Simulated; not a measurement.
# Ba8F15O, r2SCAN: a self-consistent calculation at fixed positions

Program: an electronic-structure code (development build), plane waves with its own PAW datasets. The cell is a crystal's, with a point defect. It was generated, and needn't be a real material.

## Input

Lengths are in Å, energies in eV and positions fractional. Keys for the starting density, mixing and convergence are left out.

```yaml
crystal:
  lattice:
    - [0.0, 6.16714984, 6.16714984]
    - [6.16714984, 0.0, 6.16714984]
    - [6.16714984, 6.16714984, 0.0]
  atoms:
    - { symbol: Ba, position: [0.006238783, 0.006238783, 0.006238783] }
    - { symbol: Ba, position: [0.006238783, 0.006238783, 0.48128365] }
    - { symbol: Ba, position: [0.006238783, 0.48128365, 0.006238783] }
    - { symbol: Ba, position: [0.0, 0.5, 0.5] }
    - { symbol: Ba, position: [0.48128365, 0.006238783, 0.006238783] }
    - { symbol: Ba, position: [0.5, 0.0, 0.5] }
    - { symbol: Ba, position: [0.5, 0.5, 0.0] }
    - { symbol: Ba, position: [0.5, 0.5, 0.5] }
    - { symbol: F, position: [0.125, 0.125, 0.125] }
    - { symbol: F, position: [0.125, 0.125, 0.625] }
    - { symbol: F, position: [0.125, 0.625, 0.125] }
    - { symbol: F, position: [0.125, 0.625, 0.625] }
    - { symbol: F, position: [0.625, 0.125, 0.125] }
    - { symbol: F, position: [0.625, 0.125, 0.625] }
    - { symbol: F, position: [0.625, 0.625, 0.125] }
    - { symbol: F, position: [0.625, 0.625, 0.625] }
    - { symbol: F, position: [0.375, 0.375, 0.375] }
    - { symbol: F, position: [0.375, 0.375, 0.875] }
    - { symbol: F, position: [0.375, 0.875, 0.375] }
    - { symbol: F, position: [0.375, 0.875, 0.875] }
    - { symbol: F, position: [0.875, 0.375, 0.375] }
    - { symbol: F, position: [0.875, 0.375, 0.875] }
    - { symbol: F, position: [0.875, 0.875, 0.375] }
    - { symbol: O, position: [0.875, 0.875, 0.875], spin: 1.0 }
kpoints:
  mp_grid: { grid: [3, 3, 3], shift: [0.0, 0.0, 0.0] }
magnetization:
  spin_polarized: true
scf:
  occupations: { method: fermi_dirac, width: 0.0442 }
hamiltonian:
  pseudopotentials: { kind: paw }
  xc: r2scan
basis:
  ecutwfc: 500
```

## Result

- Free energy: -60480.2325 eV per cell, -2520.0097 eV per atom (its zero depends on the PAW datasets)
- Energy extrapolated to zero smearing: -60480.2325 eV per cell
- Valence electrons: 191
- k-points at the start of the run: 14 (the crystal's symmetry wasn't imposed)
- Spin: collinear
- Total spin moment of the cell: about 1.0 μB

Electrons near each atom are the smooth valence density's integral over a sphere (radii in Å: Ba 1.40, F 0.96, O 0.95). The spheres may overlap, only waves up to 11 Å⁻¹ are summed, and the values aren't ionic charges. The spin moments are the program's own, from other spheres that don't overlap.

| Atom | Electrons | Spin moment, μB |
|---|---|---|
| Ba 1 | 7.37 | 0.00 |
| Ba 2 | 7.37 | 0.00 |
| Ba 3 | 7.37 | 0.00 |
| Ba 4 | 7.36 | 0.00 |
| Ba 5 | 7.37 | 0.00 |
| Ba 6 | 7.36 | 0.00 |
| Ba 7 | 7.36 | 0.00 |
| Ba 8 | 7.36 | 0.00 |
| F 9 | 6.78 | 0.00 |
| F 10 | 6.73 | 0.00 |
| F 11 | 6.73 | 0.00 |
| F 12 | 6.73 | 0.01 |
| F 13 | 6.73 | 0.01 |
| F 14 | 6.73 | 0.00 |
| F 15 | 6.73 | 0.00 |
| F 16 | 6.74 | 0.00 |
| F 17 | 6.74 | 0.00 |
| F 18 | 6.74 | 0.00 |
| F 19 | 6.74 | 0.00 |
| F 20 | 6.74 | 0.00 |
| F 21 | 6.74 | 0.00 |
| F 22 | 6.74 | 0.00 |
| F 23 | 6.74 | 0.00 |
| O 24 | 5.40 | 0.93 |

Long-wave Fourier components of the smooth valence density, as its integral over the cell times exp(-iG·r), in electrons:

| h k l | d, Å | Re | Im |
|---|---|---|---|
| 0 0 1 | 7.121 | -0.70 | -2.50 |
| 0 1 0 | 7.121 | -0.70 | -2.50 |
| 1 0 0 | 7.121 | -0.70 | -2.50 |
| 1 1 1 | 7.121 | 0.70 | -2.50 |
| 0 1 1 | 6.167 | 0.00 | -3.17 |
| 1 0 1 | 6.167 | 0.00 | -3.26 |
| 1 1 0 | 6.167 | 0.00 | -3.26 |
| 0 1 -1 | 4.361 | -1.03 | 0.00 |
| 1 0 -1 | 4.361 | -0.92 | 0.00 |
| 1 1 2 | 4.361 | 0.92 | 0.00 |
| 1 2 1 | 4.361 | 0.92 | 0.00 |
| 1 -1 0 | 4.361 | -0.92 | 0.00 |
| 2 1 1 | 4.361 | 1.03 | 0.00 |
| 0 1 2 | 3.719 | 0.56 | -1.09 |

This state isn't known to be the ground state.
